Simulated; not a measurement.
# TiN2C2S2, HSE06: a self-consistent calculation at fixed positions

Program: an electronic-structure code (development build), plane waves with its own PAW datasets. The cell is a known structure type with other elements put in, at an estimated volume. It was generated, and needn't be a real material.

## Input

Lengths are in Å, energies in eV and positions fractional. Keys for the starting density, mixing and convergence are left out.

```yaml
crystal:
  lattice:
    - [0.0, 3.64996512, 0.0]
    - [5.29862591, -1.82498256, 0.0]
    - [1.86995532, 0.0, -5.92749138]
  atoms:
    - { symbol: Ti, position: [0.0, 0.0, 0.0] }
    - { symbol: "N", position: [0.8675, 0.735, 0.8301] }
    - { symbol: "N", position: [0.1325, 0.265, 0.1699] }
    - { symbol: C, position: [0.7633, 0.5266, 0.7914] }
    - { symbol: C, position: [0.2367, 0.4734, 0.2086] }
    - { symbol: S, position: [0.6222, 0.2444, 0.7457] }
    - { symbol: S, position: [0.3778, 0.7556, 0.2543] }
kpoints:
  mp_grid: { grid: [3, 2, 2], shift: [0, 0, 0] }
magnetization:
  spin_polarized: false
scf:
  occupations: { method: gaussian, width: 0.1257 }
hamiltonian:
  pseudopotentials: { kind: paw }
  xc: hse06
basis:
  ecutwfc: 420
```

## Result

The hybrid ran on the mesh above. Its free energy and density were then corrected to a 5×4×3 mesh, by adding the change that a PBE run showed between the two meshes.

- Free energy: -5573.8679 eV per cell, -796.2668 eV per atom (its zero depends on the PAW datasets)
- Valence electrons: 42
- k-points at the start of the run: 8
- Spin: not polarised

Electrons near each atom are the smooth valence density's integral over a sphere (radii in Å: Ti 1.40, N 1.02, C 1.06, S 1.32). The spheres may overlap, only waves up to 11 Å⁻¹ are summed, and the values aren't ionic charges.

| Atom | Electrons |
|---|---|
| Ti 1 | 11.22 |
| N 2 | 5.35 |
| N 3 | 5.35 |
| C 4 | 4.81 |
| C 5 | 4.81 |
| S 6 | 5.85 |
| S 7 | 5.85 |

Long-wave Fourier components of the smooth valence density, as its integral over the cell times exp(-iG·r), in electrons:

| h k l | d, Å | Re | Im |
|---|---|---|---|
| 0 0 1 | 5.928 | 16.1 | 0.00 |
| 0 1 0 | 5.053 | 2.94 | 0.00 |
| 0 1 1 | 4.587 | 7.28 | 0.00 |
| 1 0 0 | 3.433 | 8.87 | 0.00 |
| 1 -1 0 | 3.433 | 8.87 | 0.00 |
| 0 1 -1 | 3.377 | 7.42 | 0.00 |
| 1 0 1 | 3.112 | -2.88 | 0.00 |
| 1 -1 -1 | 3.112 | -2.87 | 0.00 |
| 0 1 2 | 2.977 | 4.81 | 0.00 |
| 0 0 2 | 2.964 | -5.11 | 0.00 |
| 1 0 -1 | 2.847 | 20.6 | 0.00 |
| 1 -1 1 | 2.847 | 20.6 | 0.00 |
| 0 2 1 | 2.627 | 7.13 | 0.00 |
| 0 2 0 | 2.527 | 0.13 | 0.00 |

This state isn't known to be the ground state.
